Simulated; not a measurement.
# Os2S6P2, r2SCAN: a self-consistent calculation at fixed positions

Program: an electronic-structure code (development build), plane waves with its own PAW datasets. The cell is a crystal's, with a point defect. It was generated, and needn't be a real material.

## Input

Lengths are in Å, energies in eV and positions fractional. Keys for the starting density, mixing and convergence are left out.

```yaml
crystal:
  lattice:
    - [5.990084, 0.000321, -0.000493]
    - [2.994764, -5.195015, -0.005352]
    - [2.003303, -0.006271, -6.482971]
  atoms:
    - { symbol: Os, position: [0.307692, 0.351886, 0.007423] }
    - { symbol: Os, position: [0.67228, 0.65351, 0.995236] }
    - { symbol: S, position: [0.753009, 0.010592, 0.737455] }
    - { symbol: S, position: [0.252002, 0.997498, 0.251447] }
    - { symbol: S, position: [0.055596, 0.006913, 0.85567] }
    - { symbol: P, position: [0.953357, 0.000206, 0.166502] }
    - { symbol: P, position: [0.412524, 0.669326, 0.757556] }
    - { symbol: S, position: [0.910613, 0.67621, 0.242905] }
    - { symbol: S, position: [0.617401, 0.329158, 0.24065] }
    - { symbol: S, position: [0.090249, 0.311555, 0.756001] }
kpoints:
  mp_grid: { grid: [4, 4, 3], shift: [0.0, 0.0, 0.0] }
magnetization:
  spin_polarized: false
scf:
  occupations: { method: tetrahedron }
  lower_state_search: "off"
hamiltonian:
  pseudopotentials: { kind: paw }
  xc: r2scan
basis:
  ecutwfc: 500
```

## Result

- Free energy: -29744.4912 eV per cell, -2974.4491 eV per atom (its zero depends on the PAW datasets)
- Valence electrons: 78
- k-points at the start of the run: 26
- Spin: not polarised

Electrons near each atom are the smooth valence density's integral over a sphere (radii in Å: Os 1.40, S 1.32, P 1.39). The spheres may overlap, only waves up to 11 Å⁻¹ are summed, and the values aren't ionic charges.

| Atom | Electrons |
|---|---|
| Os 1 | 14.63 |
| Os 2 | 14.67 |
| S 3 | 5.24 |
| S 4 | 5.47 |
| S 5 | 6.17 |
| P 6 | 5.80 |
| P 7 | 4.66 |
| S 8 | 5.50 |
| S 9 | 5.56 |
| S 10 | 5.56 |

Long-wave Fourier components of the smooth valence density, as its integral over the cell times exp(-iG·r), in electrons:

| h k l | d, Å | Re | Im |
|---|---|---|---|
| 0 0 1 | 6.483 | 33.4 | -0.74 |
| 0 1 0 | 5.195 | -6.12 | -1.08 |
| 1 0 0 | 5.014 | -2.24 | -0.06 |
| 1 1 0 | 5.011 | -5.47 | -1.80 |
| 1 1 1 | 4.582 | -6.53 | -1.41 |
| 1 0 1 | 4.578 | -4.85 | -0.39 |
| 0 1 1 | 4.058 | -9.83 | 1.35 |
| 0 1 -1 | 4.050 | -11.2 | -1.17 |
| 1 0 -1 | 3.548 | -6.84 | -1.91 |
| 1 1 -1 | 3.545 | -9.08 | -1.05 |
| 0 0 2 | 3.241 | 1.79 | 0.21 |
| 1 1 2 | 3.115 | -7.09 | 0.67 |
| 1 0 2 | 3.112 | -9.09 | -0.44 |
| 1 -1 0 | 2.964 | 21.3 | 0.34 |

This state isn't known to be the ground state.
